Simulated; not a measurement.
# CaPb3, r2SCAN: a self-consistent calculation at fixed positions

Program: an electronic-structure code (development build), plane waves with its own PAW datasets. The cell is strained, with displaced atoms. It was generated, and needn't be a real material.

## Input

Lengths are in Å, energies in eV and positions fractional. Keys for the starting density, mixing and convergence are left out.

```yaml
crystal:
  lattice:
    - [5.02402, 0.004239, 0.0163]
    - [0.004239, 5.036523, 0.009236]
    - [0.0163, 0.009236, 5.000742]
  atoms:
    - { symbol: Ca, position: [0.945025, 0.010775, 0.995276] }
    - { symbol: Pb, position: [0.041637, 0.539758, 0.508926] }
    - { symbol: Pb, position: [0.543861, 0.021753, 0.49409] }
    - { symbol: Pb, position: [0.516698, 0.474792, 0.006951] }
kpoints:
  mp_grid: { grid: [4, 4, 4], shift: [0.0, 0.5, 0.5] }
magnetization:
  spin_polarized: false
scf:
  occupations: { method: fermi_dirac, width: 0.0227 }
  lower_state_search: "off"
hamiltonian:
  pseudopotentials: { kind: paw }
  xc: r2scan
basis:
  ecutwfc: 500
```

## Result

- Free energy: -37585.5283 eV per cell, -9396.3821 eV per atom (its zero depends on the PAW datasets)
- Energy extrapolated to zero smearing: -37585.5257 eV per cell
- Valence electrons: 52
- k-points at the start of the run: 32
- Spin: not polarised

Electrons near each atom are the smooth valence density's integral over a sphere (radii in Å: Ca 1.40, Pb 1.40). The spheres may overlap, only waves up to 11 Å⁻¹ are summed, and the values aren't ionic charges.

| Atom | Electrons |
|---|---|
| Ca 1 | 8.38 |
| Pb 2 | 11.99 |
| Pb 3 | 12.02 |
| Pb 4 | 12.01 |

Long-wave Fourier components of the smooth valence density, as its integral over the cell times exp(-iG·r), in electrons:

| h k l | d, Å | Re | Im |
|---|---|---|---|
| 0 1 0 | 5.037 | -2.88 | -1.03 |
| 1 0 0 | 5.024 | -3.59 | 3.91 |
| 0 0 1 | 5.001 | -3.23 | -0.04 |
| 1 1 0 | 3.560 | -0.92 | 10.0 |
| 1 0 1 | 3.556 | -2.68 | 4.31 |
| 0 1 1 | 3.555 | -2.85 | -3.01 |
| 1 -1 0 | 3.554 | -3.31 | 1.60 |
| 0 1 -1 | 3.542 | -2.41 | -2.54 |
| 1 0 -1 | 3.533 | -3.06 | 1.61 |
| 1 1 1 | 2.910 | 25.2 | -4.80 |
| 1 -1 1 | 2.900 | 26.1 | -1.07 |
| 1 -1 -1 | 2.894 | 26.2 | -0.48 |
| 1 1 -1 | 2.890 | 25.2 | -4.23 |
| 0 2 0 | 2.518 | 21.6 | -3.31 |

This state isn't known to be the ground state.
